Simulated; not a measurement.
# O7K4Ge2, r2SCAN: a self-consistent calculation at fixed positions

Program: an electronic-structure code (development build), plane waves with its own PAW datasets. The cell is a known structure type with other elements put in, at an estimated volume. It was generated, and needn't be a real material.

## Input

Lengths are in Å, energies in eV and positions fractional. Keys for the starting density, mixing and convergence are left out.

```yaml
crystal:
  lattice:
    - [5.875374, 0.0, 0.0]
    - [-2.937687, 5.088224, 0.0]
    - [0.0, -3.392147, 8.52667]
  atoms:
    - { symbol: O, position: [0.0, 0.0, 0.0] }
    - { symbol: K, position: [0.189, 0.378, 0.567] }
    - { symbol: K, position: [0.811, 0.622, 0.433] }
    - { symbol: O, position: [0.77663, 0.98606, 0.76269] }
    - { symbol: O, position: [0.77663, 0.55326, 0.76269] }
    - { symbol: O, position: [0.20943, 0.98606, 0.76269] }
    - { symbol: O, position: [0.22337, 0.01394, 0.23731] }
    - { symbol: O, position: [0.79057, 0.01394, 0.23731] }
    - { symbol: O, position: [0.22337, 0.44674, 0.23731] }
    - { symbol: Ge, position: [0.4551, 0.9102, 0.3653] }
    - { symbol: Ge, position: [0.5449, 0.0898, 0.6347] }
    - { symbol: K, position: [0.3144, 0.6288, 0.9432] }
    - { symbol: K, position: [0.6856, 0.3712, 0.0568] }
kpoints:
  mp_grid: { grid: [4, 4, 2], shift: [0.0, 0.0, 0.5] }
magnetization:
  spin_polarized: false
scf:
  occupations: { method: fermi_dirac }
  lower_state_search: "off"
hamiltonian:
  pseudopotentials: { kind: paw }
  xc: r2scan
total_charge: 1
basis:
  ecutwfc: 500
```

## Result

- Free energy: -18742.1950 eV per cell, -1441.7073 eV per atom (its zero depends on the PAW datasets)
- Energy extrapolated to zero smearing: -18741.9116 eV per cell
- Valence electrons: 105
- k-points at the start of the run: 10
- Spin: not polarised

Electrons near each atom are the smooth valence density's integral over a sphere (radii in Å: O 0.95, K 1.40, Ge 1.40). The spheres may overlap, only waves up to 11 Å⁻¹ are summed, and the values aren't ionic charges.

| Atom | Electrons |
|---|---|
| O 1 | 5.07 |
| K 2 | 7.79 |
| K 3 | 7.79 |
| O 4 | 5.28 |
| O 5 | 5.28 |
| O 6 | 5.28 |
| O 7 | 5.28 |
| O 8 | 5.28 |
| O 9 | 5.28 |
| Ge 10 | 12.72 |
| Ge 11 | 12.72 |
| K 12 | 7.78 |
| K 13 | 7.78 |

Long-wave Fourier components of the smooth valence density, as its integral over the cell times exp(-iG·r), in electrons:

| h k l | d, Å | Re | Im |
|---|---|---|---|
| 0 0 1 | 8.527 | -8.17 | 0.00 |
| 1 0 0 | 4.990 | -11.1 | 0.00 |
| 1 -1 0 | 4.990 | -11.1 | 0.00 |
| 0 1 -1 | 4.990 | -11.1 | 0.00 |
| 1 0 -1 | 4.728 | 17.1 | 0.00 |
| 1 -1 1 | 4.728 | 17.1 | 0.00 |
| 0 1 0 | 4.728 | 17.1 | 0.00 |
| 0 0 2 | 4.263 | -10.5 | 0.00 |
| 1 0 1 | 3.982 | 4.41 | 0.00 |
| 0 1 -2 | 3.982 | 4.40 | 0.00 |
| 1 -1 -1 | 3.982 | 4.41 | 0.00 |
| 1 0 -2 | 3.608 | -2.33 | 0.00 |
| 1 -1 2 | 3.608 | -2.33 | 0.00 |
| 0 1 1 | 3.608 | -2.33 | 0.00 |

This state isn't known to be the ground state.
